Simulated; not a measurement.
# Ca2Cl2H2, PBE: a self-consistent calculation at fixed positions

Program: an electronic-structure code (development build), plane waves with its own PAW datasets. The cell is a known structure type with other elements put in, then strained and with its atoms displaced. It was generated, and needn't be a real material.

## Input

Lengths are in Å, energies in eV and positions fractional. Keys for the starting density, mixing and convergence are left out.

```yaml
crystal:
  lattice:
    - [3.84394, 0.021584, -0.067577]
    - [0.021584, 4.006804, -0.033446]
    - [-0.114593, -0.056715, 6.608608]
  atoms:
    - { symbol: Ca, position: [0.236475, 0.218822, 0.210728] }
    - { symbol: Ca, position: [0.76512, 0.761319, 0.792398] }
    - { symbol: Cl, position: [0.265876, 0.268953, 0.653702] }
    - { symbol: Cl, position: [0.746629, 0.743828, 0.366051] }
    - { symbol: H, position: [0.733941, 0.258969, 0.011677] }
    - { symbol: H, position: [0.24898, 0.753367, 0.006117] }
kpoints:
  mp_grid: { grid: [5, 5, 3], shift: [0.5, 0.0, 0.5] }
magnetization:
  spin_polarized: false
scf:
  occupations: { method: fermi_dirac }
  lower_state_search: "off"
hamiltonian:
  pseudopotentials: { kind: paw }
  xc: pbe
basis:
  ecutwfc: 420
```

## Result

- Free energy: -5833.3077 eV per cell, -972.2179 eV per atom (its zero depends on the PAW datasets)
- Energy extrapolated to zero smearing: -5833.3077 eV per cell
- Valence electrons: 36
- k-points at the start of the run: 38
- Spin: not polarised

Electrons near each atom are the smooth valence density's integral over a sphere (radii in Å: Ca 1.40, Cl 1.28, H 0.66). The spheres may overlap, only waves up to 11 Å⁻¹ are summed, and the values aren't ionic charges.

| Atom | Electrons |
|---|---|
| Ca 1 | 8.39 |
| Ca 2 | 8.39 |
| Cl 3 | 6.27 |
| Cl 4 | 6.27 |
| H 5 | 0.65 |
| H 6 | 0.66 |

Long-wave Fourier components of the smooth valence density, as its integral over the cell times exp(-iG·r), in electrons:

| h k l | d, Å | Re | Im |
|---|---|---|---|
| 0 0 1 | 6.605 | -1.19 | 0.31 |
| 0 1 0 | 4.006 | 1.05 | 0.15 |
| 1 0 0 | 3.842 | 0.56 | 0.02 |
| 0 1 -1 | 3.451 | 6.15 | 0.77 |
| 0 1 1 | 3.400 | -4.56 | -1.32 |
| 1 0 -1 | 3.372 | 5.85 | -0.09 |
| 0 0 2 | 3.302 | -10.6 | 0.24 |
| 1 0 1 | 3.272 | -4.81 | -0.50 |
| 1 1 0 | 2.788 | -15.0 | -0.07 |
| 1 -1 0 | 2.758 | 15.1 | -0.84 |
| 1 1 -1 | 2.603 | 5.18 | 0.01 |
| 0 1 -2 | 2.569 | 9.02 | 0.75 |
| 1 -1 -1 | 2.558 | -1.81 | -0.59 |
| 1 0 -2 | 2.549 | 9.12 | 0.49 |

This state isn't known to be the ground state.
